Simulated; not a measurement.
# Co2O4H4, PBE: a self-consistent calculation at fixed positions

Program: an electronic-structure code (development build), plane waves with its own PAW datasets. The cell is a known structure type with other elements put in, at an estimated volume. It was generated, and needn't be a real material.

## Input

Lengths are in Å, energies in eV and positions fractional. Keys for the starting density, mixing and convergence are left out.

```yaml
crystal:
  lattice:
    - [1.60911818, 2.78707754, 0.0]
    - [-1.60911818, 2.78707754, 4.70007966]
    - [3.21823636, 0.0, 4.70007966]
  atoms:
    - { symbol: Co, position: [0.0, 0.0, 0.0] }
    - { symbol: Co, position: [0.5, 0.5, 0.5] }
    - { symbol: O, position: [0.3877, 0.279, 0.9456] }
    - { symbol: O, position: [0.8877, 0.779, 0.4456] }
    - { symbol: O, position: [0.1123, 0.221, 0.5544] }
    - { symbol: O, position: [0.6123, 0.721, 0.0544] }
    - { symbol: H, position: [0.2855, 0.3812, 0.0478] }
    - { symbol: H, position: [0.7855, 0.8812, 0.5478] }
    - { symbol: H, position: [0.2145, 0.1188, 0.4522] }
    - { symbol: H, position: [0.7145, 0.6188, 0.9522] }
  symmetry: { detect: false, time_reversal: true }
kpoints:
  mp_grid: { grid: [6, 4, 4], shift: [0.0, 0.0, 0.0] }
magnetization:
  spin_polarized: true
scf:
  occupations: { method: fermi_dirac }
  lower_state_search: "off"
hamiltonian:
  pseudopotentials: { kind: paw }
  xc: pbe
basis:
  ecutwfc: 420
```

## Result

- Free energy: -12583.5969 eV per cell, -1258.3597 eV per atom (its zero depends on the PAW datasets)
- Energy extrapolated to zero smearing: -12583.5475 eV per cell
- Valence electrons: 62
- k-points at the start of the run: 52
- Spin: collinear
- Total spin moment of the cell: about 0.0 μB

Electrons near each atom are the smooth valence density's integral over a sphere (radii in Å: Co 1.39, O 0.95, H 0.66). The spheres may overlap, only waves up to 11 Å⁻¹ are summed, and the values aren't ionic charges. The spin moments are the program's own, from other spheres that don't overlap.

| Atom | Electrons | Spin moment, μB |
|---|---|---|
| Co 1 | 16.30 | -2.51 |
| Co 2 | 16.30 | 2.51 |
| O 3 | 5.85 | -0.03 |
| O 4 | 5.85 | 0.03 |
| O 5 | 5.85 | 0.03 |
| O 6 | 5.85 | -0.03 |
| H 7 | 1.07 | 0.00 |
| H 8 | 1.07 | 0.00 |
| H 9 | 1.07 | 0.00 |
| H 10 | 1.07 | 0.00 |

Long-wave Fourier components of the smooth valence density, as its integral over the cell times exp(-iG·r), in electrons:

| h k l | d, Å | Re | Im |
|---|---|---|---|
| 0 1 1 | 4.700 | 30.2 | 0.00 |
| 1 1 0 | 2.787 | 14.6 | 0.00 |
| 0 1 -1 | 2.787 | 14.6 | 0.00 |
| 1 0 1 | 2.787 | 14.6 | 0.00 |
| 1 2 1 | 2.397 | 35.0 | 0.00 |
| 1 0 -1 | 2.397 | 8.00 | 0.00 |
| 0 0 2 | 2.397 | 35.0 | 0.00 |
| 0 2 0 | 2.397 | 8.12 | 0.00 |
| 1 1 2 | 2.397 | 8.00 | 0.00 |
| 1 -1 0 | 2.397 | 35.0 | 0.00 |
| 0 2 2 | 2.350 | 8.31 | 0.00 |
| 1 3 2 | 1.797 | 24.0 | 0.00 |
| 1 -1 -2 | 1.797 | 20.0 | 0.00 |
| 0 1 3 | 1.797 | 23.8 | 0.00 |

This state isn't known to be the ground state.
